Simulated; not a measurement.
# Pb2Pt4O8, a composed functional: a self-consistent calculation at fixed positions

Program: an electronic-structure code (development build), plane waves with its own PAW datasets. The cell is a known structure type with other elements put in, at an estimated volume, with no exact symmetry. It was generated, and needn't be a real material.

## Input

Lengths are in Å, energies in eV and positions fractional. Keys for the starting density, mixing and convergence are left out.

```yaml
crystal:
  lattice:
    - [6.15578478, -0.11645415, -0.0380815]
    - [-2.96884779, 5.97396671, 0.19839847]
    - [-1.80099981, -1.40019986, 5.08496742]
  atoms:
    - { symbol: Pb, position: [0.737187, 0.865108, 0.115911] }
    - { symbol: Pb, position: [0.225439, 0.115784, 0.853884] }
    - { symbol: Pt, position: [0.003452, 0.484226, 0.522236] }
    - { symbol: Pt, position: [0.491331, 0.980955, 0.50084] }
    - { symbol: Pt, position: [0.010478, 0.516855, 0.991211] }
    - { symbol: Pt, position: [0.517513, 0.531195, 0.520951] }
    - { symbol: O, position: [0.588655, 0.284211, 0.325122] }
    - { symbol: O, position: [0.375358, 0.713019, 0.689183] }
    - { symbol: O, position: [0.31604, 0.445054, 0.119954] }
    - { symbol: O, position: [0.656318, 0.501268, 0.875366] }
    - { symbol: O, position: [0.185607, 0.862224, 0.192998] }
    - { symbol: O, position: [0.855735, 0.17692, 0.845446] }
    - { symbol: O, position: [0.139821, 0.278615, 0.484984] }
    - { symbol: O, position: [0.865815, 0.701162, 0.532851] }
kpoints:
  mp_grid: { grid: [4, 3, 4], shift: [0.0, 0.0, 0.5] }
magnetization:
  spin_polarized: false
scf:
  occupations: { method: methfessel_paxton, width: 0.2216 }
  lower_state_search: "off"
hamiltonian:
  pseudopotentials: { kind: paw }
  xc:
    exchange: { pbe: { weight: 1.0, kappa: 1.257, mu: 0.1332 } }
    correlation: pbe
basis:
  ecutwfc: 420
```

## Result

- Free energy: -77548.8809 eV per cell, -5539.2058 eV per atom (its zero depends on the PAW datasets)
- Energy extrapolated to zero smearing: -77548.8783 eV per cell
- Valence electrons: 148
- k-points at the start of the run: 24
- Spin: not polarised

Electrons near each atom are the smooth valence density's integral over a sphere (radii in Å: Pb 1.40, Pt 1.40, O 0.95). The spheres may overlap, only waves up to 11 Å⁻¹ are summed, and the values aren't ionic charges.

| Atom | Electrons |
|---|---|
| Pb 1 | 11.81 |
| Pb 2 | 11.88 |
| Pt 3 | 17.48 |
| Pt 4 | 17.17 |
| Pt 5 | 17.19 |
| Pt 6 | 17.49 |
| O 7 | 5.51 |
| O 8 | 5.68 |
| O 9 | 5.61 |
| O 10 | 5.66 |
| O 11 | 5.65 |
| O 12 | 5.58 |
| O 13 | 5.65 |
| O 14 | 5.71 |

Long-wave Fourier components of the smooth valence density, as the integral over the cell of the density times exp(-iG·r), in electrons:

| h k l | d, Å | Re | Im |
|---|---|---|---|
| 0 1 0 | 5.742 | -24.1 | 3.05 |
| 1 -1 0 | 5.360 | -10.2 | 2.86 |
| 0 0 1 | 5.115 | -17.0 | 6.56 |
| 1 0 0 | 5.019 | -0.11 | -2.66 |
| 1 0 -1 | 4.602 | 18.9 | -3.13 |
| 0 1 -1 | 4.384 | 1.78 | 2.94 |
| 1 -1 -1 | 4.122 | 8.34 | -0.72 |
| 0 1 1 | 3.429 | 10.6 | -5.93 |
| 1 -1 1 | 3.386 | 6.03 | -1.24 |
| 1 -2 0 | 3.323 | 1.02 | 0.80 |
| 1 1 -1 | 3.224 | -14.2 | 5.69 |
| 1 1 0 | 3.083 | -22.2 | -7.09 |
| 1 0 1 | 3.034 | 20.8 | 3.29 |
| 2 -1 -1 | 2.987 | -25.3 | -0.42 |

This state isn't known to be the ground state.
